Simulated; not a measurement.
# Bi4I4S4, r2SCAN: a self-consistent calculation at fixed positions

Program: an electronic-structure code (development build), plane waves with its own PAW datasets. The cell is a crystal's, with a point defect. It was generated, and needn't be a real material.

## Input

Lengths are in Å, energies in eV and positions fractional. Keys for the starting density, mixing and convergence are left out.

```yaml
crystal:
  lattice:
    - [8.555555, 0.108654, 0.091186]
    - [0.130359, 10.100047, -0.076527]
    - [0.044623, -0.031214, 4.160581]
  atoms:
    - { symbol: Bi, position: [0.155849, 0.126463, 0.236798] }
    - { symbol: Bi, position: [0.884273, 0.883588, 0.682284] }
    - { symbol: Bi, position: [0.618219, 0.3999, 0.215478] }
    - { symbol: Bi, position: [0.35263, 0.64321, 0.772699] }
    - { symbol: I, position: [0.470201, 0.824593, 0.183753] }
    - { symbol: S, position: [0.552651, 0.157074, 0.752727] }
    - { symbol: I, position: [0.013537, 0.693151, 0.241891] }
    - { symbol: I, position: [0.024367, 0.306133, 0.743291] }
    - { symbol: S, position: [0.804446, 0.025741, 0.245801] }
    - { symbol: S, position: [0.140063, 0.93484, 0.687281] }
    - { symbol: I, position: [0.358196, 0.472523, 0.278243] }
    - { symbol: S, position: [0.684843, 0.530932, 0.814198] }
kpoints:
  mp_grid: { grid: [2, 2, 4], shift: [0.5, 0.5, 0.5] }
magnetization:
  spin_polarized: false
scf:
  occupations: { method: fermi_dirac, width: 0.023 }
  lower_state_search: "off"
hamiltonian:
  pseudopotentials: { kind: paw }
  xc: r2scan
basis:
  ecutwfc: 500
```

## Result

- Free energy: -83374.1522 eV per cell, -6947.8460 eV per atom (its zero depends on the PAW datasets)
- Energy extrapolated to zero smearing: -83374.1522 eV per cell
- Valence electrons: 152
- k-points at the start of the run: 8
- Spin: not polarised

Electrons near each atom are the smooth valence density's integral over a sphere (radii in Å: Bi 1.40, I 1.40, S 1.32). The spheres may overlap, only waves up to 11 Å⁻¹ are summed, and the values aren't ionic charges.

| Atom | Electrons |
|---|---|
| Bi 1 | 12.58 |
| Bi 2 | 13.02 |
| Bi 3 | 13.21 |
| Bi 4 | 12.85 |
| I 5 | 15.13 |
| S 6 | 4.97 |
| I 7 | 15.16 |
| I 8 | 15.13 |
| S 9 | 5.27 |
| S 10 | 5.50 |
| I 11 | 15.55 |
| S 12 | 5.49 |

Long-wave Fourier components of the smooth valence density, as the integral over the cell of the density times exp(-iG·r), in electrons:

| h k l | d, Å | Re | Im |
|---|---|---|---|
| 0 1 0 | 10.097 | -11.1 | 11.3 |
| 1 0 0 | 8.552 | 3.38 | -14.9 |
| 1 1 0 | 6.611 | 22.7 | 1.34 |
| 1 -1 0 | 6.444 | 18.1 | 12.8 |
| 0 2 0 | 5.048 | -4.65 | 11.2 |
| 1 2 0 | 4.397 | -35.5 | -2.81 |
| 1 -2 0 | 4.299 | 2.03 | 10.4 |
| 2 0 0 | 4.276 | 26.1 | 4.55 |
| 0 0 1 | 4.160 | 3.54 | -17.3 |
| 2 1 0 | 3.974 | -30.3 | 4.70 |
| 2 -1 0 | 3.901 | 28.5 | -13.1 |
| 0 1 -1 | 3.867 | -8.38 | -4.33 |
| 0 1 1 | 3.825 | 1.88 | 8.52 |
| 1 0 1 | 3.773 | -18.1 | 16.9 |

This state isn't known to be the ground state.
